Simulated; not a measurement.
# I2Zn2O8H, r2SCAN: a self-consistent calculation at fixed positions

Program: an electronic-structure code (development build), plane waves with its own PAW datasets. The cell is a crystal's, with a point defect. It was generated, and needn't be a real material.

## Input

Lengths are in Å, energies in eV and positions fractional. Keys for the starting density, mixing and convergence are left out.

```yaml
crystal:
  lattice:
    - [4.752342, 0.079699, 0.079091]
    - [2.280403, -5.627078, 0.038558]
    - [-0.104931, -0.001076, -6.122474]
  atoms:
    - { symbol: I, position: [0.775035, 0.40244, 0.648426] }
    - { symbol: I, position: [0.157655, 0.634308, 0.147868] }
    - { symbol: Zn, position: [0.452483, 0.025357, 0.894828] }
    - { symbol: Zn, position: [0.476796, 0.998511, 0.402845] }
    - { symbol: O, position: [0.69459, 0.125221, 0.673041] }
    - { symbol: O, position: [0.828712, 0.867847, 0.149293] }
    - { symbol: O, position: [0.036739, 0.303321, 0.414354] }
    - { symbol: O, position: [0.325933, 0.689635, 0.905198] }
    - { symbol: O, position: [0.595557, 0.306084, 0.418937] }
    - { symbol: O, position: [0.892875, 0.684596, 0.947281] }
    - { symbol: O, position: [0.191553, 0.174872, 0.141347] }
    - { symbol: O, position: [0.396674, 0.830841, 0.630496] }
    - { symbol: H, position: [0.021712, 0.335532, 0.129802] }
kpoints:
  mp_grid: { grid: [4, 3, 3], shift: [0.0, 0.0, 0.5] }
magnetization:
  spin_polarized: false
scf:
  occupations: { method: fermi_dirac }
  lower_state_search: "off"
hamiltonian:
  pseudopotentials: { kind: paw }
  xc: r2scan
total_charge: 1
basis:
  ecutwfc: 500
```

## Result

- Free energy: -26251.9804 eV per cell, -2019.3831 eV per atom (its zero depends on the PAW datasets)
- Energy extrapolated to zero smearing: -26251.8732 eV per cell
- Valence electrons: 106
- k-points at the start of the run: 19
- Spin: not polarised

Electrons near each atom are the smooth valence density's integral over a sphere (radii in Å: I 1.40, Zn 1.40, O 0.95, H 0.66). The spheres may overlap, only waves up to 11 Å⁻¹ are summed, and the values aren't ionic charges.

| Atom | Electrons |
|---|---|
| I 1 | 15.74 |
| I 2 | 16.85 |
| Zn 3 | 11.33 |
| Zn 4 | 11.49 |
| O 5 | 5.72 |
| O 6 | 5.89 |
| O 7 | 5.68 |
| O 8 | 5.72 |
| O 9 | 5.73 |
| O 10 | 5.90 |
| O 11 | 5.79 |
| O 12 | 5.54 |
| H 13 | 0.95 |

Long-wave Fourier components of the smooth valence density, as its integral over the cell times exp(-iG·r), in electrons:

| h k l | d, Å | Re | Im |
|---|---|---|---|
| 0 0 1 | 6.120 | 0.76 | -0.46 |
| 0 1 0 | 5.665 | 4.67 | -0.02 |
| 1 0 0 | 4.433 | -8.70 | -0.87 |
| 1 1 0 | 4.328 | -11.0 | -1.53 |
| 0 1 -1 | 4.158 | -3.59 | 23.1 |
| 0 1 1 | 4.156 | 3.73 | 22.3 |
| 1 0 -1 | 3.645 | 26.3 | -3.78 |
| 1 1 -1 | 3.586 | -22.5 | 8.30 |
| 1 0 1 | 3.538 | -4.80 | -27.8 |
| 1 1 1 | 3.483 | 8.70 | 24.7 |
| 0 0 2 | 3.060 | 3.84 | -5.68 |
| 1 -1 0 | 3.005 | -35.2 | -6.47 |
| 1 2 0 | 2.908 | -36.5 | 1.44 |
| 0 2 0 | 2.832 | 0.09 | -3.09 |

This state isn't known to be the ground state.
